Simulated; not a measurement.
# Tm2Te2, r2SCAN +U: a self-consistent calculation at fixed positions

Program: an electronic-structure code (development build), plane waves with its own PAW datasets. The cell matches entry 1540816 of the Crystallography Open Database, at 1.014 times its volume per atom.

## Input

Lengths are in Å, energies in eV and positions fractional. Keys for the starting density, mixing and convergence are left out.

```yaml
crystal:
  lattice:
    - [0.0, 3.19150664, 3.19150664]
    - [3.19150664, 0.0, 3.19150664]
    - [6.38301328, 6.38301328, 0.0]
  atoms:
    - { symbol: Tm, position: [0.5, 0.5, 0.25] }
    - { symbol: Tm, position: [0.5, 0.5, 0.75] }
    - { symbol: Te, position: [0.0, 0.0, 0.0] }
    - { symbol: Te, position: [0.0, 0.0, 0.5] }
kpoints:
  mp_grid: { grid: [5, 5, 3], shift: [0.0, 0.0, 0.0] }
magnetization:
  spin_polarized: true
scf:
  occupations: { method: fermi_dirac }
hamiltonian:
  pseudopotentials: { kind: paw }
  xc: r2scan
  hubbard: { projectors: atomic, sites: [{ species: Tm, l: f, u_eff: 3.0 }] }
basis:
  ecutwfc: 500
```

## Result

- Free energy: -39841.9250 eV per cell, -9960.4812 eV per atom (its zero depends on the PAW datasets)
- Energy extrapolated to zero smearing: -39841.8944 eV per cell
- Valence electrons: 78
- k-points at the start of the run: 24
- Spin: collinear
- Total spin moment of the cell: about 2.1 μB

Electrons near each atom are the smooth valence density's integral over a sphere (radii in Å: Tm 1.40, Te 1.40). The spheres may overlap, only waves up to 11 Å⁻¹ are summed, and the values aren't ionic charges. The spin moments are the program's own, from other spheres that don't overlap.

| Atom | Electrons | Spin moment, μB |
|---|---|---|
| Tm 1 | 20.83 | 1.07 |
| Tm 2 | 20.83 | 1.07 |
| Te 3 | 14.30 | -0.01 |
| Te 4 | 14.30 | -0.01 |

Long-wave Fourier components of the smooth valence density, as its integral over the cell times exp(-iG·r), in electrons:

| h k l | d, Å | Re | Im |
|---|---|---|---|
| 0 0 2 | 3.685 | -12.9 | 0.00 |
| 0 1 0 | 3.685 | -12.9 | 0.00 |
| 1 0 0 | 3.685 | -12.9 | 0.00 |
| 1 1 2 | 3.685 | -12.9 | 0.00 |
| 0 1 2 | 3.192 | 52.7 | 0.00 |
| 1 0 2 | 3.192 | 52.7 | 0.00 |
| 1 1 0 | 3.192 | 52.7 | 0.00 |
| 0 1 -2 | 2.257 | 40.1 | 0.00 |
| 1 0 -2 | 2.257 | 40.1 | 0.00 |
| 1 1 4 | 2.257 | 40.1 | 0.00 |
| 1 -1 0 | 2.257 | 40.1 | 0.00 |
| 1 2 2 | 2.257 | 40.1 | 0.00 |
| 2 1 2 | 2.257 | 40.1 | 0.00 |
| 1 1 -2 | 1.925 | -11.5 | 0.00 |

This state isn't known to be the ground state. An open f shell has many self-consistent states, and a run often ends in a higher one.
